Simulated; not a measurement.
# Pb2Tm2Pd4, PBE +U: a self-consistent calculation at fixed positions

Program: an electronic-structure code (development build), plane waves with its own PAW datasets. The cell is a known structure type with other elements put in, at an estimated volume. It was generated, and needn't be a real material.

## Input

Lengths are in Å, energies in eV and positions fractional. Keys for the starting density, mixing and convergence are left out.

```yaml
crystal:
  lattice:
    - [3.45119568, 3.45119568, 6.90239136]
    - [6.90239136, 3.45119568, 3.45119568]
    - [3.45119568, 6.90239136, 3.45119568]
  atoms:
    - { symbol: Pb, position: [0.0, 0.0, 0.0] }
    - { symbol: Pb, position: [0.5, 0.5, 0.5] }
    - { symbol: Tm, position: [0.25, 0.25, 0.25] }
    - { symbol: Tm, position: [0.75, 0.75, 0.75] }
    - { symbol: Pd, position: [0.125, 0.125, 0.125] }
    - { symbol: Pd, position: [0.625, 0.625, 0.625] }
    - { symbol: Pd, position: [0.375, 0.375, 0.375] }
    - { symbol: Pd, position: [0.875, 0.875, 0.875] }
kpoints:
  mp_grid: { grid: [4, 4, 4], shift: [0.5, 0.5, 0.5] }
magnetization:
  spin_polarized: true
scf:
  occupations: { method: fermi_dirac, width: 0.0217 }
hamiltonian:
  pseudopotentials: { kind: paw }
  xc: pbe
  hubbard:
    projectors: all-electron-ortho-atomic
    sites: [{ species: Tm, l: f, u_eff: 6.83 }]
basis:
  ecutwfc: 420
```

## Result

- Free energy: -77530.5359 eV per cell, -9691.3170 eV per atom (its zero depends on the PAW datasets)
- Energy extrapolated to zero smearing: -77530.5309 eV per cell
- Valence electrons: 146
- k-points at the start of the run: 32 (the crystal's symmetry wasn't imposed)
- Spin: collinear
- Total spin moment of the cell: about 2.1 μB

Electrons near each atom are the smooth valence density's integral over a sphere (radii in Å: Pb 1.40, Tm 1.40, Pd 1.40). The spheres may overlap, only waves up to 11 Å⁻¹ are summed, and the values aren't ionic charges. The spin moments are the program's own, from other spheres that don't overlap.

| Atom | Electrons | Spin moment, μB |
|---|---|---|
| Pb 1 | 12.08 | 0.00 |
| Pb 2 | 12.08 | 0.00 |
| Tm 3 | 21.03 | 1.03 |
| Tm 4 | 21.03 | 1.03 |
| Pd 5 | 17.23 | 0.00 |
| Pd 6 | 17.23 | 0.00 |
| Pd 7 | 17.23 | 0.00 |
| Pd 8 | 17.23 | 0.00 |

Long-wave Fourier components of the smooth valence density, as its integral over the cell times exp(-iG·r), in electrons:

| h k l | d, Å | Re | Im |
|---|---|---|---|
| 0 1 1 | 3.985 | -17.3 | 0.00 |
| 1 0 1 | 3.985 | -17.3 | 0.00 |
| 1 1 0 | 3.985 | -17.3 | 0.00 |
| 2 2 2 | 3.985 | -17.3 | 0.00 |
| 1 1 2 | 3.451 | -0.36 | 0.00 |
| 1 2 1 | 3.451 | -0.36 | 0.00 |
| 2 1 1 | 3.451 | -0.37 | 0.00 |
| 0 1 -1 | 2.440 | 77.8 | 0.00 |
| 1 0 -1 | 2.440 | 77.8 | 0.00 |
| 1 -1 0 | 2.440 | 77.8 | 0.00 |
| 2 3 3 | 2.440 | 77.8 | 0.00 |
| 3 2 3 | 2.440 | 77.8 | 0.00 |
| 3 3 2 | 2.440 | 77.8 | 0.00 |
| 2 0 0 | 2.081 | -15.3 | 0.00 |

This state isn't known to be the ground state. An open f shell has many self-consistent states, and a run often ends in a higher one.
